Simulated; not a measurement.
# Be2Ni2, PBE with spin-orbit coupling: a self-consistent calculation at fixed positions

Program: an electronic-structure code (development build), plane waves with its own PAW datasets. The cell is a known structure type with other elements put in, at an estimated volume. It was generated, and needn't be a real material.

## Input

Lengths are in Å, energies in eV and positions fractional. Keys for the starting density, mixing and convergence are left out.

```yaml
crystal:
  lattice:
    - [5.28915, 0.0, 0.0]
    - [0.0, 2.644575, 0.0]
    - [0.0, 0.0, 2.644575]
  atoms:
    - { symbol: Be, position: [0.0, 0.0, 0.0] }
    - { symbol: Ni, position: [0.25, 0.5, 0.5], spin: 1.47, spin_axis: [-0.80959, -0.58525, -0.04529] }
    - { symbol: Be, position: [0.5, 0.0, 0.0] }
    - { symbol: Ni, position: [0.75, 0.5, 0.5], spin: 1.47, spin_axis: [0.09889, -0.99427, 0.04055] }
kpoints:
  mp_grid: { grid: [4, 7, 7], shift: [0.0, 0.5, 0.5] }
magnetization:
  noncollinear: true
  spin_orbit: true
scf:
  occupations: { method: fermi_dirac, width: 0.0322 }
hamiltonian:
  pseudopotentials: { kind: paw_fr }
  xc: pbe
basis:
  ecutwfc: 420
```

## Result

The moments were held by a constraint that the input above leaves out: spin_locking {"lock_directions": true}.

- Free energy: -11867.4310 eV per cell, -2966.8578 eV per atom (its zero depends on the PAW datasets)
- Energy extrapolated to zero smearing: -11867.4269 eV per cell
- Valence electrons: 40
- k-points at the start of the run: 99
- Spin: spinor wavefunctions
- Total spin moment of the cell: about (-0.1, -0.2, 0.0) μB

Electrons near each atom are the smooth valence density's integral over a sphere (radii in Å: Be 1.31, Ni 1.38). The spheres may overlap, only waves up to 11 Å⁻¹ are summed, and the values aren't ionic charges. The spin moments are the program's own, under a smooth weight round each atom that overlaps its neighbours', so an atom can show some of a neighbour's spin and they needn't add up to the total.

| Atom | Electrons | Spin moment (x, y, z), μB |
|---|---|---|
| Be 1 | 2.33 | 0.00, -0.01, 0.00 |
| Ni 2 | 18.09 | -0.07, -0.06, 0.00 |
| Be 3 | 2.33 | 0.00, -0.01, 0.00 |
| Ni 4 | 18.09 | 0.00, -0.09, 0.00 |

Long-wave Fourier components of the smooth valence density, as its integral over the cell times exp(-iG·r), in electrons:

| h k l | d, Å | Re | Im |
|---|---|---|---|
| 0 0 1 | 2.645 | -24.6 | 0.00 |
| 0 1 0 | 2.645 | -24.6 | 0.00 |
| 2 0 0 | 2.645 | -24.6 | 0.00 |
| 0 1 1 | 1.870 | 19.7 | 0.00 |
| 0 1 -1 | 1.870 | 19.7 | 0.00 |
| 2 0 1 | 1.870 | 19.7 | 0.00 |
| 2 0 -1 | 1.870 | 19.7 | 0.00 |
| 2 1 0 | 1.870 | 19.7 | 0.00 |
| 2 -1 0 | 1.870 | 19.7 | 0.00 |
| 2 1 1 | 1.527 | -16.1 | 0.00 |
| 2 1 -1 | 1.527 | -16.1 | 0.00 |
| 2 -1 1 | 1.527 | -16.1 | 0.00 |
| 2 -1 -1 | 1.527 | -16.1 | 0.00 |
| 0 0 2 | 1.322 | 13.0 | 0.00 |
